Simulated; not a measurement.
# V2Ti2O6, a composed functional: a self-consistent calculation at fixed positions

Program: an electronic-structure code (development build), plane waves with its own PAW datasets. The cell is a known structure type with other elements put in, at an estimated volume. It was generated, and needn't be a real material.

## Input

Lengths are in Å, energies in eV and positions fractional. Keys for the starting density, mixing and convergence are left out.

```yaml
crystal:
  lattice:
    - [2.46590774, 4.27107556, 0.0]
    - [-2.46590774, 4.27107556, 0.0]
    - [-2.46590774, 1.42368888, 4.52067176]
  atoms:
    - { symbol: V, position: [0.35563, 0.28874, 0.06689] }
    - { symbol: V, position: [0.64437, 0.71126, 0.93311] }
    - { symbol: Ti, position: [0.14496, 0.71008, 0.43488] }
    - { symbol: Ti, position: [0.85504, 0.28992, 0.56512] }
    - { symbol: O, position: [0.56231, 0.21308, 0.73923] }
    - { symbol: O, position: [0.22461, 0.82308, 0.73923] }
    - { symbol: O, position: [0.95231, 0.48538, 0.73923] }
    - { symbol: O, position: [0.43769, 0.78692, 0.26077] }
    - { symbol: O, position: [0.77539, 0.17692, 0.26077] }
    - { symbol: O, position: [0.04769, 0.51462, 0.26077] }
kpoints:
  mp_grid: { grid: [5, 5, 4], shift: [0.0, 0.0, 0.0] }
magnetization:
  spin_polarized: false
scf:
  occupations: { method: fermi_dirac }
  lower_state_search: "off"
hamiltonian:
  pseudopotentials: { kind: paw }
  xc: { exchange: r2scan, correlation: pbe }
basis:
  ecutwfc: 500
```

## Result

- Free energy: -14265.3785 eV per cell, -1426.5378 eV per atom (its zero depends on the PAW datasets)
- Energy extrapolated to zero smearing: -14265.3232 eV per cell
- Valence electrons: 86
- k-points at the start of the run: 51
- Spin: not polarised

Electrons near each atom are the smooth valence density's integral over a sphere (radii in Å: V 1.40, Ti 1.40, O 0.95). The spheres may overlap, only waves up to 11 Å⁻¹ are summed, and the values aren't ionic charges.

| Atom | Electrons |
|---|---|
| V 1 | 12.69 |
| V 2 | 12.69 |
| Ti 3 | 12.60 |
| Ti 4 | 12.60 |
| O 5 | 5.90 |
| O 6 | 5.90 |
| O 7 | 5.90 |
| O 8 | 5.90 |
| O 9 | 5.90 |
| O 10 | 5.90 |

Long-wave Fourier components of the smooth valence density, as its integral over the cell times exp(-iG·r), in electrons:

| h k l | d, Å | Re | Im |
|---|---|---|---|
| 0 0 1 | 4.521 | -0.18 | 0.00 |
| 0 1 1 | 4.074 | 0.54 | 0.00 |
| 1 0 0 | 4.074 | 0.54 | 0.00 |
| 1 1 0 | 4.074 | 0.54 | 0.00 |
| 0 1 0 | 3.614 | -11.8 | 0.00 |
| 1 0 -1 | 3.614 | -11.8 | 0.00 |
| 1 1 1 | 3.614 | -11.8 | 0.00 |
| 0 1 2 | 2.655 | -22.4 | 0.00 |
| 1 0 1 | 2.655 | -22.4 | 0.00 |
| 1 1 -1 | 2.655 | -22.4 | 0.00 |
| 1 2 1 | 2.466 | 15.2 | 0.00 |
| 1 -1 -1 | 2.466 | 15.2 | 0.00 |
| 2 1 0 | 2.466 | 15.2 | 0.00 |
| 0 1 -1 | 2.290 | -0.54 | 0.00 |

This state isn't known to be the ground state.
